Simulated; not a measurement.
# Pt2CdSr2, r2SCAN: a self-consistent calculation at fixed positions

Program: an electronic-structure code (development build), plane waves with its own PAW datasets. The cell matches entry 2241454 of the Crystallography Open Database, at 1.004 times its volume per atom.

## Input

Lengths are in Å, energies in eV and positions fractional. Keys for the starting density, mixing and convergence are left out.

```yaml
crystal:
  lattice:
    - [-2.282502, 2.971067, 4.599145]
    - [4.565004, 0.0, 0.0]
    - [2.282502, 2.971067, -4.599145]
  atoms:
    - { symbol: Pt, position: [0.73034, 0.5, 0.73034] }
    - { symbol: Pt, position: [0.26966, 0.5, 0.26966] }
    - { symbol: Cd, position: [0.0, 0.0, 0.0] }
    - { symbol: Sr, position: [0.69995, 0.19995, 0.30005] }
    - { symbol: Sr, position: [0.30005, 0.80005, 0.69995] }
kpoints:
  mp_grid: { grid: [4, 5, 4], shift: [0.5, 0.0, 0.5] }
magnetization:
  spin_polarized: false
scf:
  occupations: { method: fermi_dirac, width: 0.0607 }
  lower_state_search: "off"
hamiltonian:
  pseudopotentials: { kind: paw }
  xc: r2scan
basis:
  ecutwfc: 500
```

## Result

- Free energy: -40456.0530 eV per cell, -8091.2106 eV per atom (its zero depends on the PAW datasets)
- Energy extrapolated to zero smearing: -40456.0358 eV per cell
- Valence electrons: 76
- k-points at the start of the run: 26
- Spin: not polarised

Electrons near each atom are the smooth valence density's integral over a sphere (radii in Å: Pt 1.40, Cd 1.40, Sr 1.40). The spheres may overlap, only waves up to 11 Å⁻¹ are summed, and the values aren't ionic charges.

| Atom | Electrons |
|---|---|
| Pt 1 | 16.98 |
| Pt 2 | 16.98 |
| Cd 3 | 18.86 |
| Sr 4 | 8.07 |
| Sr 5 | 8.07 |

Long-wave Fourier components of the smooth valence density, as its integral over the cell times exp(-iG·r), in electrons:

| h k l | d, Å | Re | Im |
|---|---|---|---|
| 0 0 1 | 4.991 | 8.93 | 0.00 |
| 1 0 0 | 4.991 | 8.93 | 0.00 |
| 1 0 -1 | 4.599 | 34.7 | 0.00 |
| 0 1 0 | 4.089 | -7.64 | 0.00 |
| 1 -1 -1 | 4.089 | -7.64 | 0.00 |
| 0 1 1 | 3.620 | 6.89 | 0.00 |
| 1 -1 0 | 3.620 | 6.89 | 0.00 |
| 1 0 1 | 2.971 | 1.58 | 0.00 |
| 0 1 -1 | 2.845 | 22.5 | 0.00 |
| 1 1 0 | 2.845 | 22.5 | 0.00 |
| 1 -1 -2 | 2.845 | 22.5 | 0.00 |
| 2 -1 -1 | 2.845 | 22.5 | 0.00 |
| 1 0 -2 | 2.725 | 16.8 | 0.00 |
| 2 0 -1 | 2.725 | 16.8 | 0.00 |

This state isn't known to be the ground state.
